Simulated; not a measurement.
# Pd3Y3Pb3, a composed functional: a self-consistent calculation at fixed positions

Program: an electronic-structure code (development build), plane waves with its own PAW datasets. The cell is a known structure type with other elements put in, at an estimated volume. It was generated, and needn't be a real material.

## Input

Lengths are in Å, energies in eV and positions fractional. Keys for the starting density, mixing and convergence are left out.

```yaml
crystal:
  lattice:
    - [7.90201144, 0.0, 0.0]
    - [-3.95100572, 6.8433438, 0.0]
    - [0.0, 0.0, 3.91121844]
  atoms:
    - { symbol: Pd, position: [0.3333, 0.6667, 0.0] }
    - { symbol: Pd, position: [0.6667, 0.3333, 0.0] }
    - { symbol: "Y", position: [0.605, 0.0, 0.5] }
    - { symbol: "Y", position: [0.395, 0.395, 0.5] }
    - { symbol: "Y", position: [0.0, 0.605, 0.5] }
    - { symbol: Pb, position: [0.26, 0.0, 0.0] }
    - { symbol: Pb, position: [0.74, 0.74, 0.0] }
    - { symbol: Pb, position: [0.0, 0.26, 0.0] }
    - { symbol: Pd, position: [0.0, 0.0, 0.5] }
kpoints:
  mp_grid: { grid: [3, 3, 5], shift: [0.0, 0.0, 0.0] }
magnetization:
  spin_polarized: false
scf:
  occupations: { method: fermi_dirac, width: 0.1479 }
hamiltonian:
  pseudopotentials: { kind: paw }
  xc:
    exchange: { pbe: { weight: 1.0, kappa: 0.804, mu: 0.1238 } }
    correlation: { lda: 1.0 }
basis:
  ecutwfc: 420
```

## Result

- Free energy: -67859.9190 eV per cell, -7539.9910 eV per atom (its zero depends on the PAW datasets)
- Energy extrapolated to zero smearing: -67859.7653 eV per cell
- Valence electrons: 129
- k-points at the start of the run: 12
- Spin: not polarised

Electrons near each atom are the smooth valence density's integral over a sphere (radii in Å: Pd 1.40, Y 1.40, Pb 1.40). The spheres may overlap, only waves up to 11 Å⁻¹ are summed, and the values aren't ionic charges.

| Atom | Electrons |
|---|---|
| Pd 1 | 17.29 |
| Pd 2 | 17.29 |
| Y 3 | 8.81 |
| Y 4 | 8.81 |
| Y 5 | 8.81 |
| Pb 6 | 12.19 |
| Pb 7 | 12.20 |
| Pb 8 | 12.19 |
| Pd 9 | 17.41 |

Long-wave Fourier components of the smooth valence density, as its integral over the cell times exp(-iG·r), in electrons:

| h k l | d, Å | Re | Im |
|---|---|---|---|
| 1 0 0 | 6.843 | 5.30 | 0.00 |
| 0 1 0 | 6.843 | 5.30 | 0.00 |
| 1 -1 0 | 6.843 | 5.28 | 0.00 |
| 1 1 0 | 3.951 | 22.1 | -5.25 |
| 1 -2 0 | 3.951 | 22.1 | -5.25 |
| 2 -1 0 | 3.951 | 22.1 | 5.25 |
| 0 0 1 | 3.911 | 22.0 | 0.00 |
| 2 0 0 | 3.422 | 0.47 | 0.00 |
| 0 2 0 | 3.422 | 0.47 | 0.00 |
| 2 -2 0 | 3.422 | 0.50 | 0.00 |
| 1 0 1 | 3.396 | -14.7 | 0.00 |
| 1 0 -1 | 3.396 | -14.7 | 0.00 |
| 0 1 1 | 3.396 | -14.7 | 0.00 |
| 0 1 -1 | 3.396 | -14.7 | 0.00 |

This state isn't known to be the ground state.
